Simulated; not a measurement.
# Sr4Zn4As6, a composed functional: a self-consistent calculation at fixed positions

Program: an electronic-structure code (development build), plane waves with its own PAW datasets. The cell is strained, with displaced atoms. It was generated, and needn't be a real material.

## Input

Lengths are in Å, energies in eV and positions fractional. Keys for the starting density, mixing and convergence are left out.

```yaml
crystal:
  lattice:
    - [-0.02556, 4.397981, 0.029496]
    - [8.182439, -2.247452, -0.00807]
    - [-1.062195, 2.138673, -9.717806]
  atoms:
    - { symbol: Sr, position: [0.348433, 0.868086, 0.356441] }
    - { symbol: Sr, position: [0.780892, 0.13813, 0.669815] }
    - { symbol: Sr, position: [0.290844, 0.704732, 0.967378] }
    - { symbol: Sr, position: [0.62207, 0.258805, 0.023494] }
    - { symbol: Zn, position: [0.083905, 0.768988, 0.659928] }
    - { symbol: Zn, position: [0.970887, 0.237912, 0.311518] }
    - { symbol: Zn, position: [0.428979, 0.471877, 0.652519] }
    - { symbol: Zn, position: [0.59428, 0.532442, 0.371936] }
    - { symbol: As, position: [0.081508, 0.019513, 0.879863] }
    - { symbol: As, position: [0.851632, 0.947762, 0.116637] }
    - { symbol: As, position: [0.143838, 0.524657, 0.185537] }
    - { symbol: As, position: [0.887559, 0.492533, 0.797061] }
    - { symbol: As, position: [0.371897, 0.244766, 0.434621] }
    - { symbol: As, position: [0.594681, 0.772993, 0.508956] }
kpoints:
  mp_grid: { grid: [4, 3, 2], shift: [0.0, 0.5, 0.5] }
magnetization:
  spin_polarized: false
scf:
  occupations: { method: fermi_dirac, width: 0.0272 }
  lower_state_search: "off"
hamiltonian:
  pseudopotentials: { kind: paw }
  xc: { exchange: { b88: 0.22, slater: 0.78 }, correlation: pbe }
basis:
  ecutwfc: 420
```

## Result

- Free energy: -55295.4230 eV per cell, -3949.6731 eV per atom (its zero depends on the PAW datasets)
- Energy extrapolated to zero smearing: -55295.4194 eV per cell
- Valence electrons: 178
- k-points at the start of the run: 12
- Spin: not polarised

Electrons near each atom are the smooth valence density's integral over a sphere (radii in Å: Sr 1.40, Zn 1.40, As 1.40). The spheres may overlap, only waves up to 11 Å⁻¹ are summed, and the values aren't ionic charges.

| Atom | Electrons |
|---|---|
| Sr 1 | 8.29 |
| Sr 2 | 8.06 |
| Sr 3 | 8.12 |
| Sr 4 | 8.02 |
| Zn 5 | 11.10 |
| Zn 6 | 11.18 |
| Zn 7 | 11.10 |
| Zn 8 | 11.29 |
| As 9 | 14.00 |
| As 10 | 13.97 |
| As 11 | 14.00 |
| As 12 | 14.11 |
| As 13 | 14.14 |
| As 14 | 14.36 |

Long-wave Fourier components of the smooth valence density, as its integral over the cell times exp(-iG·r), in electrons:

| h k l | d, Å | Re | Im |
|---|---|---|---|
| 0 0 1 | 9.731 | -13.7 | -2.71 |
| 0 1 0 | 8.121 | -9.63 | 3.95 |
| 0 1 -1 | 6.596 | 20.1 | -0.59 |
| 0 1 1 | 5.928 | 3.49 | -2.38 |
| 0 0 2 | 4.865 | -3.77 | 5.95 |
| 0 1 -2 | 4.388 | 3.54 | 5.91 |
| 1 -1 1 | 4.174 | 7.07 | -4.51 |
| 1 0 0 | 4.170 | 8.48 | -2.47 |
| 1 -1 0 | 4.147 | 9.81 | 7.61 |
| 1 0 1 | 4.099 | 30.1 | 9.96 |
| 0 2 0 | 4.061 | 6.93 | 2.24 |
| 0 1 2 | 3.988 | 35.4 | 9.08 |
| 0 2 -1 | 3.900 | 28.2 | -11.6 |
| 1 0 -1 | 3.612 | 35.5 | -5.76 |

This state isn't known to be the ground state.
